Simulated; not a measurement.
# ScSi3, r2SCAN: a self-consistent calculation at fixed positions

Program: an electronic-structure code (development build), plane waves with its own PAW datasets. The cell is a known structure type with other elements put in, then strained and with its atoms displaced. It was generated, and needn't be a real material.

## Input

Lengths are in Å, energies in eV and positions fractional. Keys for the starting density, mixing and convergence are left out.

```yaml
crystal:
  lattice:
    - [3.925354, 0.01177, -0.0178]
    - [0.01177, 3.902703, -0.005378]
    - [-0.0178, -0.005378, 3.904659]
  atoms:
    - { symbol: Sc, position: [0.011543, 0.014595, 0.003783] }
    - { symbol: Si, position: [0.016489, 0.469506, 0.537827] }
    - { symbol: Si, position: [0.525476, 0.029861, 0.517326] }
    - { symbol: Si, position: [0.5263, 0.491694, 0.006508] }
kpoints:
  mp_grid: { grid: [5, 5, 5], shift: [0.0, 0.0, 0.0] }
magnetization:
  spin_polarized: false
scf:
  occupations: { method: tetrahedron }
  lower_state_search: "off"
hamiltonian:
  pseudopotentials: { kind: paw }
  xc: r2scan
basis:
  ecutwfc: 500
```

## Result

- Free energy: -4058.0395 eV per cell, -1014.5099 eV per atom (its zero depends on the PAW datasets)
- Valence electrons: 23
- k-points at the start of the run: 63
- Spin: not polarised

Electrons near each atom are the smooth valence density's integral over a sphere (radii in Å: Sc 1.40, Si 1.40). The spheres may overlap, only waves up to 11 Å⁻¹ are summed, and the values aren't ionic charges.

| Atom | Electrons |
|---|---|
| Sc 1 | 9.92 |
| Si 2 | 3.49 |
| Si 3 | 3.48 |
| Si 4 | 3.46 |

Long-wave Fourier components of the smooth valence density, as its integral over the cell times exp(-iG·r), in electrons:

| h k l | d, Å | Re | Im |
|---|---|---|---|
| 1 0 0 | 3.925 | 5.88 | -0.13 |
| 0 0 1 | 3.905 | 5.91 | 0.41 |
| 0 1 0 | 3.903 | 5.82 | -1.55 |
| 1 0 -1 | 2.781 | 5.07 | -0.35 |
| 1 1 0 | 2.776 | 5.02 | -0.86 |
| 0 1 -1 | 2.764 | 4.94 | -0.09 |
| 1 -1 0 | 2.759 | 5.05 | 0.19 |
| 0 1 1 | 2.756 | 5.03 | -0.48 |
| 1 0 1 | 2.756 | 5.04 | -0.30 |
| 1 1 -1 | 2.271 | 5.46 | -0.66 |
| 1 -1 -1 | 2.258 | 5.45 | 0.18 |
| 1 1 1 | 2.253 | 5.32 | -1.06 |
| 1 -1 1 | 2.249 | 5.35 | -0.23 |
| 2 0 0 | 1.963 | 3.77 | -0.54 |

This state isn't known to be the ground state.
